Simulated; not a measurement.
# Ag4S6Ge2, PBE: a self-consistent calculation at fixed positions

Program: an electronic-structure code (development build), plane waves with its own PAW datasets. The cell is a slab in vacuum. It was generated, and needn't be a real material.

## Input

Lengths are in Å, energies in eV and positions fractional. Keys for the starting density, mixing and convergence are left out.

```yaml
crystal:
  lattice:
    - [7.078242, 0.0, 0.0]
    - [0.00032, 6.379259, 0.0]
    - [0.0, 0.0, 21.50977904]
  atoms:
    - { symbol: Ag, position: [0.067442, 0.986372, 0.47774345] }
    - { symbol: Ag, position: [0.251866, 0.505488, 0.59985224] }
    - { symbol: Ag, position: [0.573452, 0.002201, 0.60405143] }
    - { symbol: Ag, position: [0.777542, 0.489993, 0.48543145] }
    - { symbol: S, position: [0.595018, 0.687352, 0.3951691] }
    - { symbol: S, position: [0.263216, 0.150206, 0.40999135] }
    - { symbol: S, position: [0.117565, 0.555749, 0.48501766] }
    - { symbol: S, position: [0.220896, 0.084513, 0.60285466] }
    - { symbol: S, position: [0.620359, 0.631055, 0.6048309] }
    - { symbol: S, position: [0.74103, 0.093333, 0.48538509] }
    - { symbol: Ge, position: [0.538601, 0.083246, 0.41635136] }
    - { symbol: Ge, position: [0.33774, 0.521434, 0.40927574] }
kpoints:
  mp_grid: { grid: [3, 3, 1], shift: [0.5, 0.5, 0.0] }
magnetization:
  spin_polarized: false
scf:
  occupations: { method: fermi_dirac }
  lower_state_search: "off"
hamiltonian:
  pseudopotentials: { kind: paw }
  xc: pbe
efield:
  axis: 3
  dipole_correction: true
basis:
  ecutwfc: 420
```

## Result

- Free energy: -44360.0208 eV per cell, -3696.6684 eV per atom (its zero depends on the PAW datasets)
- Energy extrapolated to zero smearing: -44359.8608 eV per cell
- Valence electrons: 140
- k-points at the start of the run: 5
- Spin: not polarised

Electrons near each atom are the smooth valence density's integral over a sphere (radii in Å: Ag 1.40, S 1.32, Ge 1.40). The spheres may overlap, only waves up to 11 Å⁻¹ are summed, and the values aren't ionic charges.

| Atom | Electrons |
|---|---|
| Ag 1 | 18.07 |
| Ag 2 | 17.79 |
| Ag 3 | 17.90 |
| Ag 4 | 17.96 |
| S 5 | 5.33 |
| S 6 | 5.66 |
| S 7 | 5.30 |
| S 8 | 5.03 |
| S 9 | 5.08 |
| S 10 | 5.48 |
| Ge 11 | 13.43 |
| Ge 12 | 13.06 |

Long-wave Fourier components of the smooth valence density, as the integral over the cell of the density times exp(-iG·r), in electrons:

| h k l | d, Å | Re | Im |
|---|---|---|---|
| 0 0 1 | 21.510 | -122 | 3.10 |
| 0 0 2 | 10.755 | 76.1 | -1.17 |
| 0 0 3 | 7.170 | -22.3 | -7.57 |
| 1 0 0 | 7.078 | -20.1 | -9.58 |
| 1 0 1 | 6.724 | 14.4 | 4.54 |
| 1 0 -1 | 6.724 | 10.7 | 7.55 |
| 0 1 0 | 6.379 | -0.22 | -3.09 |
| 0 1 1 | 6.116 | -2.17 | 4.18 |
| 0 1 -1 | 6.116 | 2.79 | 2.18 |
| 1 0 2 | 5.913 | 3.50 | 5.36 |
| 1 0 -2 | 5.913 | 9.30 | 0.87 |
| 0 1 2 | 5.487 | 3.86 | -3.86 |
| 0 1 -2 | 5.487 | -4.92 | -2.44 |
| 0 0 4 | 5.377 | -18.5 | 20.5 |

This state isn't known to be the ground state.
